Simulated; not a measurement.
# TiNaS2, PBE: a self-consistent calculation at fixed positions

Program: an electronic-structure code (development build), plane waves with its own PAW datasets. The cell is strained, with displaced atoms. It was generated, and needn't be a real material.

## Input

Lengths are in Å, energies in eV and positions fractional. Keys for the starting density, mixing and convergence are left out.

```yaml
crystal:
  lattice:
    - [1.668723, 3.014266, 0.004449]
    - [-1.739385, 3.055062, 0.010016]
    - [-1.726838, 1.048464, 6.925245]
  atoms:
    - { symbol: Ti, position: [0.021237, 0.963385, 0.001326], spin: 1, spin_axis: [1.0, 0.0, 0.0] }
    - { symbol: Na, position: [0.499588, 0.017962, 0.485092] }
    - { symbol: S, position: [0.279656, 0.444512, 0.836208] }
    - { symbol: S, position: [0.747081, 0.515707, 0.192801] }
kpoints:
  mp_grid: { grid: [6, 6, 3], shift: [0.5, 0.0, 0.0] }
magnetization:
  noncollinear: true
  spin_orbit: false
  spin_spiral: { q: [0.0, 0.0, 0.0] }
scf:
  occupations: { method: cold, width: 0.0261 }
hamiltonian:
  pseudopotentials: { kind: paw }
  xc: pbe
basis:
  ecutwfc: 420
```

## Result

- Free energy: -5794.7687 eV per cell, -1448.6922 eV per atom (its zero depends on the PAW datasets)
- Energy extrapolated to zero smearing: -5794.7689 eV per cell
- Valence electrons: 33
- k-points at the start of the run: 54
- Spin: spinor wavefunctions

Electrons near each atom are the smooth valence density's integral over a sphere (radii in Å: Ti 1.40, Na 1.40, S 1.32). The spheres may overlap, only waves up to 11 Å⁻¹ are summed, and the values aren't ionic charges. The spin moments are the program's own, under a smooth weight round each atom that overlaps its neighbours', so an atom can show some of a neighbour's spin and they needn't add up to the total. Each is in the spiral's frame at its atom.

| Atom | Electrons | Spin moment (x, y, z), μB |
|---|---|---|
| Ti 1 | 11.48 | 0.45, 0.00, 0.00 |
| Na 2 | 8.26 | 0.01, 0.00, 0.00 |
| S 3 | 5.65 | 0.05, 0.00, 0.00 |
| S 4 | 5.56 | 0.03, 0.00, 0.00 |

Long-wave Fourier components of the smooth valence density, as its integral over the cell times exp(-iG·r), in electrons:

| h k l | d, Å | Re | Im |
|---|---|---|---|
| 0 0 1 | 6.920 | 6.99 | -1.29 |
| 0 0 2 | 3.460 | 10.8 | 1.95 |
| 1 1 0 | 3.000 | 0.04 | 1.42 |
| 0 1 1 | 2.973 | -0.74 | 1.71 |
| 1 1 1 | 2.916 | 8.86 | 0.79 |
| 1 0 0 | 2.912 | -0.01 | -0.93 |
| 0 1 0 | 2.879 | 8.55 | 0.28 |
| 1 0 -1 | 2.830 | 8.85 | -1.52 |
| 1 1 -1 | 2.614 | 16.0 | -0.12 |
| 0 1 2 | 2.604 | 15.7 | 1.65 |
| 1 0 1 | 2.559 | 15.7 | -0.89 |
| 1 1 2 | 2.455 | -2.38 | 0.38 |
| 0 1 -1 | 2.427 | -2.09 | 2.24 |
| 1 0 -2 | 2.401 | -2.28 | 0.16 |

This state isn't known to be the ground state.
